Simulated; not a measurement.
# Lu4S8Ru2, LDA: a self-consistent calculation at fixed positions

Program: an electronic-structure code (development build), plane waves with its own PAW datasets. The cell is a known structure type with other elements put in, at an estimated volume. It was generated, and needn't be a real material.

## Input

Lengths are in Å, energies in eV and positions fractional. Keys for the starting density, mixing and convergence are left out.

```yaml
crystal:
  lattice:
    - [0.0, 5.401842, 5.401842]
    - [5.401842, 0.0, 5.401842]
    - [5.401842, 5.401842, 0.0]
  atoms:
    - { symbol: Lu, position: [0.625, 0.625, 0.625] }
    - { symbol: Lu, position: [0.125, 0.625, 0.625] }
    - { symbol: Lu, position: [0.625, 0.625, 0.125] }
    - { symbol: Lu, position: [0.625, 0.125, 0.625] }
    - { symbol: S, position: [0.374, 0.374, 0.374] }
    - { symbol: S, position: [0.372, 0.876, 0.876] }
    - { symbol: S, position: [0.374, 0.374, 0.878] }
    - { symbol: S, position: [0.876, 0.372, 0.876] }
    - { symbol: S, position: [0.878, 0.374, 0.374] }
    - { symbol: S, position: [0.876, 0.876, 0.876] }
    - { symbol: S, position: [0.374, 0.878, 0.374] }
    - { symbol: S, position: [0.876, 0.876, 0.372] }
    - { symbol: Ru, position: [0.0, 0.0, 0.0] }
    - { symbol: Ru, position: [0.25, 0.25, 0.25] }
kpoints:
  mp_grid: { grid: [3, 3, 3], shift: [0.0, 0.0, 0.0] }
magnetization:
  spin_polarized: false
scf:
  occupations: { method: fermi_dirac }
  lower_state_search: "off"
hamiltonian:
  pseudopotentials: { kind: paw }
  xc: lda
basis:
  ecutwfc: 420
```

## Result

- Free energy: -76461.3300 eV per cell, -5461.5236 eV per atom (its zero depends on the PAW datasets)
- Energy extrapolated to zero smearing: -76461.1591 eV per cell
- Valence electrons: 180
- k-points at the start of the run: 4
- Spin: not polarised

Electrons near each atom are the smooth valence density's integral over a sphere (radii in Å: Lu 1.40, S 1.32, Ru 1.40). The spheres may overlap, only waves up to 11 Å⁻¹ are summed, and the values aren't ionic charges.

| Atom | Electrons |
|---|---|
| Lu 1 | 22.91 |
| Lu 2 | 22.91 |
| Lu 3 | 22.91 |
| Lu 4 | 22.91 |
| S 5 | 5.43 |
| S 6 | 5.43 |
| S 7 | 5.43 |
| S 8 | 5.43 |
| S 9 | 5.43 |
| S 10 | 5.43 |
| S 11 | 5.43 |
| S 12 | 5.43 |
| Ru 13 | 15.18 |
| Ru 14 | 15.18 |

Long-wave Fourier components of the smooth valence density, as its integral over the cell times exp(-iG·r), in electrons:

| h k l | d, Å | Re | Im |
|---|---|---|---|
| 0 0 1 | 6.237 | -17.4 | 17.4 |
| 0 1 0 | 6.237 | -17.4 | 17.4 |
| 1 0 0 | 6.237 | -17.4 | 17.4 |
| 1 1 1 | 6.237 | -17.4 | -17.4 |
| 0 1 -1 | 3.820 | 22.9 | 0.00 |
| 1 0 -1 | 3.820 | 22.9 | 0.00 |
| 1 1 2 | 3.820 | 22.9 | 0.00 |
| 1 -1 0 | 3.820 | 22.9 | 0.00 |
| 1 2 1 | 3.820 | 22.9 | 0.00 |
| 2 1 1 | 3.820 | 22.9 | 0.00 |
| 0 1 2 | 3.257 | 35.7 | 35.7 |
| 0 2 1 | 3.257 | 35.7 | 35.7 |
| 1 0 2 | 3.257 | 35.7 | 35.7 |
| 1 1 -1 | 3.257 | 35.7 | -35.7 |

This state isn't known to be the ground state.
